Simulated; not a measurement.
# Tl4Zr2S6, PBE with spin-orbit coupling: a self-consistent calculation at fixed positions

Program: an electronic-structure code (development build), plane waves with its own PAW datasets. The cell is strained, with displaced atoms. It was generated, and needn't be a real material. It carries a charge of -1 e.

## Input

Lengths are in Å, energies in eV and positions fractional. Keys for the starting density, mixing and convergence are left out.

```yaml
crystal:
  lattice:
    - [8.116685, 0.191745, 0.153057]
    - [0.091201, 3.693839, -0.056606]
    - [-1.173888, -0.18556, 10.14177]
  atoms:
    - { symbol: Tl, position: [0.067893, 0.206817, 0.66634] }
    - { symbol: Tl, position: [0.936401, 0.722261, 0.330755] }
    - { symbol: Tl, position: [0.753461, 0.242005, 0.998593] }
    - { symbol: Tl, position: [0.239978, 0.740074, 0.999818] }
    - { symbol: Zr, position: [0.394775, 0.271974, 0.335322] }
    - { symbol: Zr, position: [0.596218, 0.773103, 0.668187] }
    - { symbol: S, position: [0.142395, 0.23638, 0.203039] }
    - { symbol: S, position: [0.844494, 0.75834, 0.806729] }
    - { symbol: S, position: [0.465131, 0.250193, 0.784568] }
    - { symbol: S, position: [0.551084, 0.743385, 0.210281] }
    - { symbol: S, position: [0.695272, 0.254072, 0.51343] }
    - { symbol: S, position: [0.301578, 0.732482, 0.4865] }
kpoints:
  mp_grid: { grid: [3, 5, 2], shift: [0.5, 0.5, 0.5] }
magnetization:
  noncollinear: true
  spin_orbit: true
scf:
  occupations: { method: fermi_dirac }
hamiltonian:
  pseudopotentials: { kind: paw_fr }
  xc: pbe
total_charge: -1
basis:
  ecutwfc: 420
```

## Result

- Free energy: -59703.6922 eV per cell, -4975.3077 eV per atom (its zero depends on the PAW datasets)
- Energy extrapolated to zero smearing: -59703.6172 eV per cell
- Valence electrons: 113
- k-points at the start of the run: 15
- Spin: spinor wavefunctions, with every site's spin moment under 0.01 μB

Electrons near each atom are the smooth valence density's integral over a sphere (radii in Å: Tl 1.40, Zr 1.40, S 1.32). The spheres may overlap, only waves up to 11 Å⁻¹ are summed, and the values aren't ionic charges.

| Atom | Electrons |
|---|---|
| Tl 1 | 11.21 |
| Tl 2 | 11.23 |
| Tl 3 | 11.25 |
| Tl 4 | 11.22 |
| Zr 5 | 10.12 |
| Zr 6 | 10.19 |
| S 7 | 5.45 |
| S 8 | 5.44 |
| S 9 | 5.45 |
| S 10 | 5.32 |
| S 11 | 5.38 |
| S 12 | 5.44 |

Long-wave Fourier components of the smooth valence density, as the integral over the cell of the density times exp(-iG·r), in electrons:

| h k l | d, Å | Re | Im |
|---|---|---|---|
| 0 0 1 | 10.158 | -3.84 | 0.06 |
| 1 0 0 | 8.074 | -2.28 | 0.04 |
| 1 0 -1 | 6.636 | 10.5 | 2.17 |
| 1 0 1 | 6.047 | -6.41 | -0.05 |
| 0 0 2 | 5.079 | -5.55 | 0.40 |
| 1 0 -2 | 4.496 | -0.96 | -0.59 |
| 1 0 2 | 4.126 | -0.72 | 0.07 |
| 2 0 0 | 4.037 | -2.94 | -1.82 |
| 2 0 -1 | 3.881 | -32.0 | -0.83 |
| 0 1 0 | 3.689 | 0.58 | 0.14 |
| 2 0 1 | 3.635 | -5.03 | -0.47 |
| 0 1 -1 | 3.504 | -2.49 | -4.35 |
| 0 1 1 | 3.433 | 2.59 | 5.19 |
| 1 1 0 | 3.414 | 1.90 | 1.09 |

This state isn't known to be the ground state.
